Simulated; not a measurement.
# K2Sb2Mn2, r2SCAN with spin-orbit coupling: a self-consistent calculation at fixed positions

Program: an electronic-structure code (development build), plane waves with its own PAW datasets. The cell is strained, with displaced atoms. It was generated, and needn't be a real material.

## Input

Lengths are in Å, energies in eV and positions fractional. Keys for the starting density, mixing and convergence are left out.

```yaml
crystal:
  lattice:
    - [4.653616, -0.00844, -0.007416]
    - [-0.00844, 4.701872, 0.026812]
    - [-0.01301, 0.047037, 8.25198]
  atoms:
    - { symbol: K, position: [0.956563, 0.561349, 0.647888] }
    - { symbol: K, position: [0.526078, 0.011507, 0.3159] }
    - { symbol: Sb, position: [0.022657, 0.519429, 0.20813] }
    - { symbol: Sb, position: [0.455468, 0.01586, 0.806217] }
    - { symbol: Mn, position: [0.926731, 0.003581, 0.008216], spin: 4.5, spin_axis: [-0.00158, 0.0057, 0.99998] }
    - { symbol: Mn, position: [0.537865, 0.478051, 0.993661], spin: -4.5, spin_axis: [-0.00158, 0.0057, 0.99998] }
kpoints:
  mp_grid: { grid: [4, 4, 2], shift: [0.5, 0.0, 0.5] }
magnetization:
  noncollinear: true
  spin_orbit: true
scf:
  occupations: { method: fermi_dirac }
hamiltonian:
  pseudopotentials: { kind: paw_fr }
  xc: r2scan
basis:
  ecutwfc: 500
```

## Result

- Free energy: -23869.2433 eV per cell, -3978.2072 eV per atom (its zero depends on the PAW datasets)
- Energy extrapolated to zero smearing: -23869.2428 eV per cell
- Valence electrons: 78
- k-points at the start of the run: 32
- Spin: spinor wavefunctions
- Total spin moment of the cell: about (0.0, 0.0, 0.0) μB

Electrons near each atom are the smooth valence density's integral over a sphere (radii in Å: K 1.40, Sb 1.40, Mn 1.40). The spheres may overlap, only waves up to 11 Å⁻¹ are summed, and the values aren't ionic charges. The spin moments are the program's own, under a smooth weight round each atom that overlaps its neighbours', so an atom can show some of a neighbour's spin and they needn't add up to the total.

| Atom | Electrons | Spin moment (x, y, z), μB |
|---|---|---|
| K 1 | 7.84 | 0.00, 0.00, 0.00 |
| K 2 | 7.87 | 0.00, 0.00, 0.00 |
| Sb 3 | 13.22 | 0.00, 0.00, 0.00 |
| Sb 4 | 13.24 | 0.00, 0.00, 0.00 |
| Mn 5 | 13.91 | -0.01, 0.02, 3.97 |
| Mn 6 | 13.91 | 0.01, -0.02, -3.97 |

Long-wave Fourier components of the smooth valence density, as its integral over the cell times exp(-iG·r), in electrons:

| h k l | d, Å | Re | Im |
|---|---|---|---|
| 0 0 1 | 8.252 | 28.6 | -1.49 |
| 0 1 0 | 4.702 | 0.62 | 0.29 |
| 1 0 0 | 4.654 | -0.77 | 6.52 |
| 0 0 2 | 4.126 | -0.41 | -0.05 |
| 0 1 1 | 4.105 | 2.13 | 6.39 |
| 0 1 -1 | 4.065 | 1.94 | -12.7 |
| 1 0 -1 | 4.059 | -3.97 | 16.4 |
| 1 0 1 | 4.048 | -1.78 | -5.82 |
| 1 -1 0 | 3.313 | -8.70 | -5.19 |
| 1 1 0 | 3.301 | -8.88 | 6.22 |
| 0 1 2 | 3.119 | 2.28 | 14.8 |
| 1 0 -2 | 3.092 | -1.89 | 29.7 |
| 1 -1 -1 | 3.086 | 11.6 | -0.58 |
| 0 1 -2 | 3.084 | -4.53 | -19.1 |

This state isn't known to be the ground state.
